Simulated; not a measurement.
# In3Dy3Pt3, LDA: a self-consistent calculation at fixed positions

Program: an electronic-structure code (development build), plane waves with its own PAW datasets. The cell is a slab in vacuum. It was generated, and needn't be a real material.

## Input

Lengths are in Å, energies in eV and positions fractional. Keys for the starting density, mixing and convergence are left out.

```yaml
crystal:
  lattice:
    - [7.523343, 0.0, 0.0]
    - [3.900075, 6.626665, 0.0]
    - [0.0, 0.0, 19.32570709]
  atoms:
    - { symbol: In, position: [0.272109, 0.720085, 0.45463044] }
    - { symbol: In, position: [0.784978, 0.986785, 0.43982867] }
    - { symbol: In, position: [0.041957, 0.213682, 0.45478535] }
    - { symbol: Dy, position: [0.593315, 0.413936, 0.55509864] }
    - { symbol: Dy, position: [0.467373, 0.970036, 0.54873462] }
    - { symbol: Dy, position: [0.961899, 0.596978, 0.54795583] }
    - { symbol: Pt, position: [0.334326, 0.30828, 0.44737024] }
    - { symbol: Pt, position: [0.644112, 0.678427, 0.4444796] }
    - { symbol: Pt, position: [0.000574, 0.032217, 0.56017133] }
kpoints:
  mp_grid: { grid: [3, 3, 1], shift: [0.0, 0.5, 0.0] }
magnetization:
  spin_polarized: false
scf:
  occupations: { method: fermi_dirac, width: 0.1443 }
  lower_state_search: "off"
hamiltonian:
  pseudopotentials: { kind: paw }
  xc: lda
efield:
  axis: 3
  dipole_correction: true
basis:
  ecutwfc: 420
```

## Result

- Free energy: -84268.0408 eV per cell, -9363.1156 eV per atom (its zero depends on the PAW datasets)
- Energy extrapolated to zero smearing: -84266.0960 eV per cell
- Valence electrons: 153
- k-points at the start of the run: 5
- Spin: not polarised

Electrons near each atom are the smooth valence density's integral over a sphere (radii in Å: In 1.40, Dy 1.40, Pt 1.40). The spheres may overlap, only waves up to 11 Å⁻¹ are summed, and the values aren't ionic charges.

| Atom | Electrons |
|---|---|
| In 1 | 11.48 |
| In 2 | 11.39 |
| In 3 | 11.54 |
| Dy 4 | 17.86 |
| Dy 5 | 17.91 |
| Dy 6 | 17.87 |
| Pt 7 | 16.84 |
| Pt 8 | 16.89 |
| Pt 9 | 16.87 |

Long-wave Fourier components of the smooth valence density, as the integral over the cell of the density times exp(-iG·r), in electrons:

| h k l | d, Å | Re | Im |
|---|---|---|---|
| 0 0 1 | 19.326 | -143 | 1.18 |
| 0 0 2 | 9.663 | 114 | -2.19 |
| 0 1 0 | 6.627 | 2.60 | 1.56 |
| 1 1 0 | 6.601 | -4.05 | -6.02 |
| 1 0 0 | 6.484 | -4.90 | 5.98 |
| 0 0 3 | 6.442 | -74.2 | 3.01 |
| 0 1 1 | 6.268 | -1.33 | 0.20 |
| 0 1 -1 | 6.268 | -2.77 | -3.35 |
| 1 1 1 | 6.247 | 6.23 | 9.97 |
| 1 1 -1 | 6.247 | 2.35 | 1.59 |
| 1 0 1 | 6.147 | 1.14 | -1.63 |
| 1 0 -1 | 6.147 | 8.18 | -8.60 |
| 0 1 2 | 5.465 | -0.50 | -1.52 |
| 0 1 -2 | 5.465 | 1.74 | 4.74 |

This state isn't known to be the ground state. Spin polarisation was switched off, and a magnetic state may lie much lower.
